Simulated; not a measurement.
# Mn2V2, PBE with spin-orbit coupling: a self-consistent calculation at fixed positions

Program: an electronic-structure code (development build), plane waves with its own PAW datasets. The cell is strained, with displaced atoms. It was generated, and needn't be a real material.

## Input

Lengths are in Å, energies in eV and positions fractional. Keys for the starting density, mixing and convergence are left out.

```yaml
crystal:
  lattice:
    - [5.899925, 0.003588, -0.010649]
    - [0.001794, 2.957793, -0.004183]
    - [-0.005324, -0.004183, 2.95986]
  atoms:
    - { symbol: Mn, position: [0.995652, 0.984516, 0.921275] }
    - { symbol: Mn, position: [0.490375, 0.065663, 0.027063] }
    - { symbol: V, position: [0.209388, 0.46299, 0.485665] }
    - { symbol: V, position: [0.737591, 0.499111, 0.55112] }
kpoints:
  mp_grid: { grid: [3, 6, 6], shift: [0.0, 0.0, 0.0] }
magnetization:
  noncollinear: true
  spin_orbit: true
scf:
  occupations: { method: fermi_dirac, width: 0.017 }
hamiltonian:
  pseudopotentials: { kind: paw_fr }
  xc: pbe
basis:
  ecutwfc: 420
```

## Result

- Free energy: -13623.2833 eV per cell, -3405.8208 eV per atom (its zero depends on the PAW datasets)
- Energy extrapolated to zero smearing: -13623.2826 eV per cell
- Valence electrons: 56
- k-points at the start of the run: 56
- Spin: spinor wavefunctions, with every site's spin moment under 0.01 μB

Electrons near each atom are the smooth valence density's integral over a sphere (radii in Å: Mn 1.40, V 1.40). The spheres may overlap, only waves up to 11 Å⁻¹ are summed, and the values aren't ionic charges.

| Atom | Electrons |
|---|---|
| Mn 1 | 15.09 |
| Mn 2 | 14.79 |
| V 3 | 12.56 |
| V 4 | 12.50 |

Long-wave Fourier components of the smooth valence density, as its integral over the cell times exp(-iG·r), in electrons:

| h k l | d, Å | Re | Im |
|---|---|---|---|
| 1 0 0 | 5.900 | 2.00 | -0.12 |
| 0 0 1 | 2.960 | 3.24 | 5.08 |
| 0 1 0 | 2.958 | 3.48 | -5.13 |
| 2 0 0 | 2.950 | 5.25 | -3.52 |
| 1 0 -1 | 2.649 | 0.92 | -6.05 |
| 1 1 0 | 2.645 | -2.37 | 3.66 |
| 1 -1 0 | 2.643 | 1.42 | -5.03 |
| 1 0 1 | 2.642 | -5.58 | 5.65 |
| 0 1 -1 | 2.095 | 26.2 | -2.14 |
| 2 0 -1 | 2.093 | 25.2 | 4.05 |
| 2 1 0 | 2.090 | 25.3 | 3.91 |
| 0 1 1 | 2.089 | 24.2 | 0.11 |
| 2 -1 0 | 2.087 | 26.0 | 6.13 |
| 2 0 1 | 2.086 | 25.1 | 6.06 |

This state isn't known to be the ground state.
